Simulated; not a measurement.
# Sr3As3Na3, PBE0: a self-consistent calculation at fixed positions

Program: an electronic-structure code (development build), plane waves with its own PAW datasets. The cell is strained, with displaced atoms. It was generated, and needn't be a real material.

## Input

Lengths are in Å, energies in eV and positions fractional. Keys for the starting density, mixing and convergence are left out.

```yaml
crystal:
  lattice:
    - [4.050316, 6.820305, 0.002981]
    - [-3.770417, 6.658706, 0.038277]
    - [-0.020671, 0.01395, 4.515104]
  atoms:
    - { symbol: Sr, position: [0.588245, 0.404888, 0.428705] }
    - { symbol: Sr, position: [0.414078, 0.009722, 0.514962] }
    - { symbol: Sr, position: [0.017661, 0.561356, 0.459572] }
    - { symbol: As, position: [0.01957, 0.958846, 0.560905] }
    - { symbol: As, position: [0.332084, 0.316869, 0.000167] }
    - { symbol: As, position: [0.689803, 0.662478, 0.028939] }
    - { symbol: Na, position: [0.262243, 0.741028, 0.003704] }
    - { symbol: Na, position: [0.770195, 0.996579, 0.945128] }
    - { symbol: Na, position: [0.995935, 0.242186, 0.011856] }
kpoints:
  mp_grid: { grid: [2, 2, 2], shift: [0, 0, 0] }
magnetization:
  spin_polarized: false
scf:
  occupations: { method: fermi_dirac }
hamiltonian:
  pseudopotentials: { kind: paw }
  xc: pbe0
basis:
  ecutwfc: 420
```

## Result

The hybrid ran on the mesh above. Its free energy and density were then corrected to a 3×3×4 mesh, by adding the change that a PBE run showed between the two meshes.

- Free energy: -29679.3241 eV per cell, -3297.7027 eV per atom (its zero depends on the PAW datasets)
- Valence electrons: 102
- k-points at the start of the run: 8
- Spin: not polarised

Electrons near each atom are the smooth valence density's integral over a sphere (radii in Å: Sr 1.40, As 1.40, Na 1.40). The spheres may overlap, only waves up to 11 Å⁻¹ are summed, and the values aren't ionic charges.

| Atom | Electrons |
|---|---|
| Sr 1 | 8.01 |
| Sr 2 | 8.02 |
| Sr 3 | 8.05 |
| As 4 | 14.08 |
| As 5 | 14.14 |
| As 6 | 14.09 |
| Na 7 | 8.40 |
| Na 8 | 8.44 |
| Na 9 | 8.38 |

Long-wave Fourier components of the smooth valence density, as the integral over the cell of the density times exp(-iG·r), in electrons:

| h k l | d, Å | Re | Im |
|---|---|---|---|
| 1 0 0 | 6.885 | 4.66 | -1.52 |
| 1 1 0 | 6.735 | 0.62 | 2.22 |
| 0 1 0 | 6.641 | 2.54 | 0.94 |
| 0 0 1 | 4.515 | 16.7 | 0.29 |
| 2 1 0 | 3.965 | 21.3 | -2.86 |
| 1 -1 0 | 3.908 | 20.3 | -2.61 |
| 1 2 0 | 3.825 | 20.8 | 9.05 |
| 1 0 -1 | 3.784 | -10.7 | -2.74 |
| 1 0 1 | 3.767 | -8.00 | 7.49 |
| 1 1 1 | 3.761 | -15.3 | 1.87 |
| 0 1 1 | 3.753 | -11.2 | 9.38 |
| 1 1 -1 | 3.739 | -6.87 | -5.97 |
| 0 1 -1 | 3.715 | -9.99 | -13.9 |
| 2 0 0 | 3.442 | 0.45 | 1.19 |

This state isn't known to be the ground state.
